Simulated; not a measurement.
# Na2Al2H8NbPdF6, PBE: a self-consistent calculation at fixed positions

Program: an electronic-structure code (development build), plane waves with its own PAW datasets. The cell is a stack of two films. It was generated, and needn't be a real material.

## Input

Lengths are in Å, energies in eV and positions fractional. Keys for the starting density, mixing and convergence are left out.

```yaml
crystal:
  lattice:
    - [5.28034, 0.045142, -0.012185]
    - [2.687417, 5.550075, -0.044007]
    - [-0.022655, -0.067352, 9.799087]
  atoms:
    - { symbol: Na, position: [0.66702, 0.920234, 0.138282] }
    - { symbol: Na, position: [0.37349, 0.497441, 0.240417] }
    - { symbol: Al, position: [0.074763, 0.095362, 0.347799] }
    - { symbol: Al, position: [0.951399, 0.340277, 0.022962] }
    - { symbol: H, position: [0.79379, 0.193765, 0.240457] }
    - { symbol: H, position: [0.901297, 0.757457, 0.324198] }
    - { symbol: H, position: [0.208817, 0.293534, 0.386065] }
    - { symbol: H, position: [0.686067, 0.56621, 0.079468] }
    - { symbol: H, position: [0.234044, 0.236787, 0.120911] }
    - { symbol: H, position: [0.127984, 0.69082, 0.037252] }
    - { symbol: H, position: [0.662582, 0.480434, 0.428904] }
    - { symbol: H, position: [0.33621, 0.881086, 0.281109] }
    - { symbol: Nb, position: [0.47001, 0.262334, 0.914171] }
    - { symbol: Pd, position: [0.121763, 0.949863, 0.678139] }
    - { symbol: F, position: [0.943812, 0.812036, 0.560213] }
    - { symbol: F, position: [0.451427, 0.812211, 0.55266] }
    - { symbol: F, position: [0.301998, 0.110735, 0.803949] }
    - { symbol: F, position: [0.787223, 0.118324, 0.802667] }
    - { symbol: F, position: [0.922751, 0.361317, 0.542342] }
    - { symbol: F, position: [0.310308, 0.570553, 0.819441] }
kpoints:
  mp_grid: { grid: [4, 3, 2], shift: [0.0, 0.0, 0.0] }
magnetization:
  spin_polarized: false
scf:
  occupations: { method: fermi_dirac }
  lower_state_search: "off"
hamiltonian:
  pseudopotentials: { kind: paw }
  xc: pbe
basis:
  ecutwfc: 420
```

## Result

- Free energy: -20539.3768 eV per cell, -1026.9688 eV per atom (its zero depends on the PAW datasets)
- Energy extrapolated to zero smearing: -20539.2694 eV per cell
- Valence electrons: 105
- k-points at the start of the run: 14
- Spin: not polarised

Electrons near each atom are the smooth valence density's integral over a sphere (radii in Å: Na 1.40, Al 1.40, H 0.66, Nb 1.40, Pd 1.40, F 0.96). The spheres may overlap, only waves up to 11 Å⁻¹ are summed, and the values aren't ionic charges.

| Atom | Electrons |
|---|---|
| Na 1 | 8.35 |
| Na 2 | 8.29 |
| Al 3 | 2.10 |
| Al 4 | 2.22 |
| H 5 | 0.66 |
| H 6 | 0.53 |
| H 7 | 0.64 |
| H 8 | 0.71 |
| H 9 | 0.67 |
| H 10 | 0.54 |
| H 11 | 0.39 |
| H 12 | 0.71 |
| Nb 13 | 11.79 |
| Pd 14 | 17.44 |
| F 15 | 6.63 |
| F 16 | 6.60 |
| F 17 | 6.78 |
| F 18 | 6.79 |
| F 19 | 6.53 |
| F 20 | 6.67 |

Long-wave Fourier components of the smooth valence density, as its integral over the cell times exp(-iG·r), in electrons:

| h k l | d, Å | Re | Im |
|---|---|---|---|
| 0 0 1 | 9.798 | -2.02 | 24.5 |
| 0 1 0 | 5.527 | 16.8 | -2.66 |
| 0 0 2 | 4.899 | -11.8 | -9.51 |
| 0 1 -1 | 4.842 | -9.52 | -34.2 |
| 1 1 0 | 4.796 | 13.7 | 7.55 |
| 0 1 1 | 4.786 | 0.37 | 2.14 |
| 1 0 0 | 4.733 | -1.76 | -13.8 |
| 1 1 -1 | 4.325 | -11.9 | 6.50 |
| 1 1 1 | 4.291 | -1.97 | 34.8 |
| 1 0 1 | 4.265 | -7.04 | 11.7 |
| 1 0 -1 | 4.259 | -32.8 | -8.93 |
| 0 1 -2 | 3.691 | -29.6 | 16.0 |
| 0 1 2 | 3.641 | 13.1 | -12.3 |
| 1 1 -2 | 3.444 | -3.58 | -6.27 |

This state isn't known to be the ground state.
